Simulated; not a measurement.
# Zn2Te2N3H8, PBE: a self-consistent calculation at fixed positions

Program: an electronic-structure code (development build), plane waves with its own PAW datasets. The cell is a crystal's, with a point defect. It was generated, and needn't be a real material.

## Input

Lengths are in Å, energies in eV and positions fractional. Keys for the starting density, mixing and convergence are left out.

```yaml
crystal:
  lattice:
    - [4.362171, 0.00735, 0.095285]
    - [0.012021, 6.823536, 0.05203]
    - [-1.008146, 0.052385, 6.936697]
  atoms:
    - { symbol: Zn, position: [0.763302, 0.960335, 0.552466] }
    - { symbol: Zn, position: [0.235721, 0.456651, 0.451244] }
    - { symbol: Te, position: [0.780672, 0.330187, 0.628039] }
    - { symbol: Te, position: [0.219744, 0.826864, 0.373672] }
    - { symbol: "N", position: [0.830234, 0.836483, 0.81751] }
    - { symbol: "N", position: [0.174894, 0.339449, 0.179827] }
    - { symbol: H, position: [0.814724, 0.683336, 0.807864] }
    - { symbol: H, position: [0.188231, 0.18433, 0.198861] }
    - { symbol: H, position: [0.057915, 0.864303, 0.878756] }
    - { symbol: H, position: [0.937645, 0.366913, 0.118815] }
    - { symbol: "N", position: [0.613964, 0.907193, 0.928511] }
    - { symbol: H, position: [0.597927, 0.041481, 0.918745] }
    - { symbol: H, position: [0.393766, 0.541242, 0.07969] }
    - { symbol: H, position: [0.748797, 0.885224, 0.059173] }
    - { symbol: H, position: [0.25385, 0.37616, 0.942921] }
kpoints:
  mp_grid: { grid: [4, 3, 3], shift: [0.0, 0.5, 0.0] }
magnetization:
  spin_polarized: true
scf:
  occupations: { method: fermi_dirac }
hamiltonian:
  pseudopotentials: { kind: paw }
  xc: pbe
total_charge: 1
basis:
  ecutwfc: 420
```

## Result

- Free energy: -21878.5853 eV per cell, -1458.5724 eV per atom (its zero depends on the PAW datasets)
- Energy extrapolated to zero smearing: -21878.5381 eV per cell
- Valence electrons: 78
- k-points at the start of the run: 19
- Spin: collinear
- Total spin moment of the cell: about -0.3 μB

Electrons near each atom are the smooth valence density's integral over a sphere (radii in Å: Zn 1.40, Te 1.40, N 1.02, H 0.66). The spheres may overlap, only waves up to 11 Å⁻¹ are summed, and the values aren't ionic charges. The spin moments are the program's own, from other spheres that don't overlap.

| Atom | Electrons | Spin moment, μB |
|---|---|---|
| Zn 1 | 11.34 | 0.01 |
| Zn 2 | 11.30 | 0.00 |
| Te 3 | 14.11 | 0.01 |
| Te 4 | 14.09 | 0.06 |
| N 5 | 5.56 | 0.00 |
| N 6 | 4.99 | -0.06 |
| H 7 | 0.90 | 0.00 |
| H 8 | 0.86 | 0.00 |
| H 9 | 0.90 | 0.00 |
| H 10 | 0.84 | 0.00 |
| N 11 | 5.65 | 0.00 |
| H 12 | 1.17 | 0.00 |
| H 13 | 0.40 | -0.16 |
| H 14 | 0.94 | 0.00 |
| H 15 | 0.42 | 0.02 |

Long-wave Fourier components of the smooth valence density, as its integral over the cell times exp(-iG·r), in electrons:

| h k l | d, Å | Re | Im |
|---|---|---|---|
| 0 0 1 | 6.957 | -27.8 | 2.40 |
| 0 1 0 | 6.823 | 3.64 | 2.52 |
| 0 1 1 | 4.909 | 8.59 | 5.82 |
| 0 1 -1 | 4.834 | -1.86 | -1.41 |
| 1 0 0 | 4.330 | 7.72 | 2.54 |
| 1 0 -1 | 3.896 | 24.4 | 3.47 |
| 1 1 0 | 3.665 | 3.11 | 12.6 |
| 1 -1 0 | 3.647 | -8.23 | 15.8 |
| 1 0 1 | 3.490 | -33.6 | 1.12 |
| 0 0 2 | 3.478 | 12.2 | 2.54 |
| 0 2 0 | 3.411 | 2.35 | 37.2 |
| 1 -1 -1 | 3.389 | 10.2 | -4.09 |
| 1 1 -1 | 3.378 | -12.9 | -5.83 |
| 1 1 1 | 3.122 | -14.9 | -7.40 |

This state isn't known to be the ground state.
